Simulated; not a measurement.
# Si8Ag8Gd3, revPBE: a self-consistent calculation at fixed positions

Program: an electronic-structure code (development build), plane waves with its own PAW datasets. The cell is a crystal's, with a point defect. It was generated, and needn't be a real material.

## Input

Lengths are in Å, energies in eV and positions fractional. Keys for the starting density, mixing and convergence are left out.

```yaml
crystal:
  lattice:
    - [-2.19251, 2.01094, 5.333358]
    - [8.452401, 0.041651, -0.139267]
    - [0.041651, 8.323893, -0.09244]
  atoms:
    - { symbol: Si, position: [0.746944, 0.183092, 0.316597] }
    - { symbol: Si, position: [0.747492, 0.688802, 0.31646] }
    - { symbol: Si, position: [0.762961, 0.198467, 0.802376] }
    - { symbol: Si, position: [0.738888, 0.683348, 0.814984] }
    - { symbol: Si, position: [0.261212, 0.315759, 0.188208] }
    - { symbol: Si, position: [0.229529, 0.804778, 0.187038] }
    - { symbol: Si, position: [0.251353, 0.319554, 0.684779] }
    - { symbol: Si, position: [0.246955, 0.81312, 0.687738] }
    - { symbol: Ag, position: [0.494917, 0.116423, 0.626069] }
    - { symbol: Ag, position: [0.504469, 0.622254, 0.616238] }
    - { symbol: Ag, position: [0.498321, 0.121559, 0.134836] }
    - { symbol: Ag, position: [0.493963, 0.626804, 0.127188] }
    - { symbol: Ag, position: [0.499163, 0.382983, 0.872199] }
    - { symbol: Ag, position: [0.495028, 0.866494, 0.88009] }
    - { symbol: Ag, position: [0.513553, 0.379187, 0.374063] }
    - { symbol: Ag, position: [0.498272, 0.875241, 0.384608] }
    - { symbol: Gd, position: [0.994142, 0.991482, 0.996849] }
    - { symbol: Gd, position: [0.00198, 0.499672, 0.997941] }
    - { symbol: Gd, position: [0.996642, 0.505404, 0.502417] }
kpoints:
  mp_grid: { grid: [4, 3, 3], shift: [0.0, 0.5, 0.0] }
magnetization:
  spin_polarized: false
scf:
  occupations: { method: fermi_dirac }
  lower_state_search: "off"
hamiltonian:
  pseudopotentials: { kind: paw }
  xc: revpbe
basis:
  ecutwfc: 420
```

## Result

- Free energy: -93874.3743 eV per cell, -4940.7565 eV per atom (its zero depends on the PAW datasets)
- Energy extrapolated to zero smearing: -93873.0450 eV per cell
- Valence electrons: 238
- k-points at the start of the run: 19
- Spin: not polarised

Electrons near each atom are the smooth valence density's integral over a sphere (radii in Å: Si 1.40, Ag 1.40, Gd 1.40). The spheres may overlap, only waves up to 11 Å⁻¹ are summed, and the values aren't ionic charges.

| Atom | Electrons |
|---|---|
| Si 1 | 3.47 |
| Si 2 | 3.53 |
| Si 3 | 3.33 |
| Si 4 | 3.52 |
| Si 5 | 3.42 |
| Si 6 | 3.42 |
| Si 7 | 3.47 |
| Si 8 | 3.48 |
| Ag 9 | 18.35 |
| Ag 10 | 18.43 |
| Ag 11 | 18.32 |
| Ag 12 | 18.41 |
| Ag 13 | 18.42 |
| Ag 14 | 18.35 |
| Ag 15 | 18.40 |
| Ag 16 | 18.35 |
| Gd 17 | 15.77 |
| Gd 18 | 15.79 |
| Gd 19 | 15.80 |

Long-wave Fourier components of the smooth valence density, as its integral over the cell times exp(-iG·r), in electrons:

| h k l | d, Å | Re | Im |
|---|---|---|---|
| 0 0 1 | 7.809 | 13.8 | -0.15 |
| 0 1 0 | 7.764 | -17.5 | 3.97 |
| 0 1 1 | 5.957 | 13.7 | 0.22 |
| 1 -1 0 | 5.523 | -15.0 | -0.41 |
| 1 0 1 | 5.340 | 17.3 | -0.33 |
| 1 0 0 | 5.319 | -87.2 | 0.44 |
| 1 -1 1 | 5.177 | 14.2 | 3.53 |
| 0 1 -1 | 5.144 | 14.0 | 1.51 |
| 1 -1 -1 | 4.047 | 14.4 | 0.88 |
| 1 -2 0 | 3.971 | 25.6 | -0.26 |
| 0 0 2 | 3.904 | 28.7 | 0.46 |
| 1 1 1 | 3.892 | 14.9 | 1.14 |
| 0 2 0 | 3.882 | 30.4 | 0.61 |
| 1 0 2 | 3.846 | 24.7 | 0.85 |

This state isn't known to be the ground state.
